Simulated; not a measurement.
# FeSnAg2S4, a composed functional: a self-consistent calculation at fixed positions

Program: an electronic-structure code (development build), plane waves with its own PAW datasets. The cell is a slab in vacuum. It was generated, and needn't be a real material.

## Input

Lengths are in Å, energies in eV and positions fractional. Keys for the starting density, mixing and convergence are left out.

```yaml
crystal:
  lattice:
    - [5.750713, 0.0, 0.0]
    - [0.012266, 5.748576, 0.0]
    - [0.0, 0.0, 18.356357]
  atoms:
    - { symbol: Fe, position: [0.226729, 0.212157, 0.113174] }
    - { symbol: Sn, position: [0.723306, 0.693967, 0.116386] }
    - { symbol: Ag, position: [0.706476, 0.206635, 0.253329] }
    - { symbol: Ag, position: [0.229517, 0.685098, 0.266886] }
    - { symbol: S, position: [0.435106, 0.464882, 0.02062] }
    - { symbol: S, position: [0.947838, 0.467061, 0.20471] }
    - { symbol: S, position: [0.90867, 0.939876, 0.034548] }
    - { symbol: S, position: [0.474047, 0.941243, 0.189144] }
kpoints:
  mp_grid: { grid: [3, 3, 1], shift: [0.5, 0.5, 0.0] }
magnetization:
  spin_polarized: false
scf:
  occupations: { method: fermi_dirac, width: 0.1293 }
  lower_state_search: "off"
hamiltonian:
  pseudopotentials: { kind: paw }
  xc: { exchange: { rpbe: 0.69, slater: 0.31 }, correlation: lyp }
basis:
  ecutwfc: 420
```

## Result

- Free energy: -29049.3795 eV per cell, -3631.1724 eV per atom (its zero depends on the PAW datasets)
- Energy extrapolated to zero smearing: -29049.0525 eV per cell
- Valence electrons: 92
- k-points at the start of the run: 5
- Spin: not polarised

Electrons near each atom are the smooth valence density's integral over a sphere (radii in Å: Fe 1.40, Sn 1.40, Ag 1.40, S 1.32). The spheres may overlap, only waves up to 11 Å⁻¹ are summed, and the values aren't ionic charges.

| Atom | Electrons |
|---|---|
| Fe 1 | 14.96 |
| Sn 2 | 12.32 |
| Ag 3 | 18.16 |
| Ag 4 | 18.00 |
| S 5 | 4.97 |
| S 6 | 5.50 |
| S 7 | 5.15 |
| S 8 | 5.42 |

Long-wave Fourier components of the smooth valence density, as its integral over the cell times exp(-iG·r), in electrons:

| h k l | d, Å | Re | Im |
|---|---|---|---|
| 0 0 1 | 18.356 | 35.3 | -69.8 |
| 0 0 2 | 9.178 | -30.2 | -33.9 |
| 0 0 3 | 6.119 | -7.95 | 11.7 |
| 1 0 0 | 5.751 | -2.79 | -1.71 |
| 0 1 0 | 5.749 | -3.17 | -2.27 |
| 1 0 1 | 5.488 | -1.87 | 1.96 |
| 1 0 -1 | 5.488 | 0.08 | -2.08 |
| 0 1 1 | 5.486 | -1.45 | -0.15 |
| 0 1 -1 | 5.486 | 2.10 | -5.20 |
| 1 0 2 | 4.873 | 2.17 | -0.59 |
| 1 0 -2 | 4.873 | 0.81 | -1.25 |
| 0 1 2 | 4.872 | -2.24 | -1.48 |
| 0 1 -2 | 4.872 | 6.76 | 2.14 |
| 0 0 4 | 4.589 | 15.1 | -11.3 |

This state isn't known to be the ground state.
